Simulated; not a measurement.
# V2O2, PBE +U: a self-consistent calculation at fixed positions

Program: an electronic-structure code (development build), plane waves with its own PAW datasets. The cell is a known structure type with other elements put in, at an estimated volume. It was generated, and needn't be a real material.

## Input

Lengths are in Å, energies in eV and positions fractional. Keys for the starting density, mixing and convergence are left out.

```yaml
crystal:
  lattice:
    - [2.14374061, 2.14374061, 0.0]
    - [-2.14374061, 2.14374061, 0.0]
    - [0.0, 0.0, 4.28748121]
  atoms:
    - { symbol: V, position: [0.0, 0.0, 0.0], spin: 2.0 }
    - { symbol: V, position: [0.5, 0.5, 0.5], spin: -2.0 }
    - { symbol: O, position: [0.0, 0.0, 0.5] }
    - { symbol: O, position: [0.5, 0.5, 0.0] }
kpoints:
  mp_grid: { grid: [6, 6, 4], shift: [0.5, 0.5, 0.0] }
magnetization:
  spin_polarized: true
scf:
  occupations: { method: fermi_dirac }
hamiltonian:
  pseudopotentials: { kind: paw }
  xc: pbe
  hubbard:
    sites: [{ species: V, l: d, u_eff: 6.24 }]
    projectors: all-electron-ortho-atomic
basis:
  ecutwfc: 420
```

## Result

- Free energy: -6956.4525 eV per cell, -1739.1131 eV per atom (its zero depends on the PAW datasets)
- Energy extrapolated to zero smearing: -6956.4525 eV per cell
- Valence electrons: 38
- k-points at the start of the run: 18
- Spin: collinear
- Total spin moment of the cell: about 0.0 μB

Electrons near each atom are the smooth valence density's integral over a sphere (radii in Å: V 1.40, O 0.95). The spheres may overlap, only waves up to 11 Å⁻¹ are summed, and the values aren't ionic charges. The spin moments are the program's own, from other spheres that don't overlap.

| Atom | Electrons | Spin moment, μB |
|---|---|---|
| V 1 | 12.42 | 2.26 |
| V 2 | 12.42 | -2.26 |
| O 3 | 5.83 | -0.01 |
| O 4 | 5.83 | 0.01 |

Long-wave Fourier components of the smooth valence density, as its integral over the cell times exp(-iG·r), in electrons:

| h k l | d, Å | Re | Im |
|---|---|---|---|
| 0 1 1 | 2.475 | 6.66 | 0.00 |
| 0 1 -1 | 2.475 | 6.66 | 0.00 |
| 1 0 1 | 2.475 | 6.66 | 0.00 |
| 1 0 -1 | 2.475 | 6.66 | 0.00 |
| 1 1 0 | 2.144 | 19.3 | 0.00 |
| 1 -1 0 | 2.144 | 19.3 | 0.00 |
| 0 0 2 | 2.144 | 19.2 | 0.00 |
| 0 2 0 | 1.516 | 11.5 | 0.00 |
| 2 0 0 | 1.516 | 11.5 | 0.00 |
| 1 1 2 | 1.516 | 11.5 | 0.00 |
| 1 1 -2 | 1.516 | 11.5 | 0.00 |
| 1 -1 2 | 1.516 | 11.5 | 0.00 |
| 1 -1 -2 | 1.516 | 11.5 | 0.00 |
| 1 2 1 | 1.293 | 3.02 | 0.00 |

This state isn't known to be the ground state.
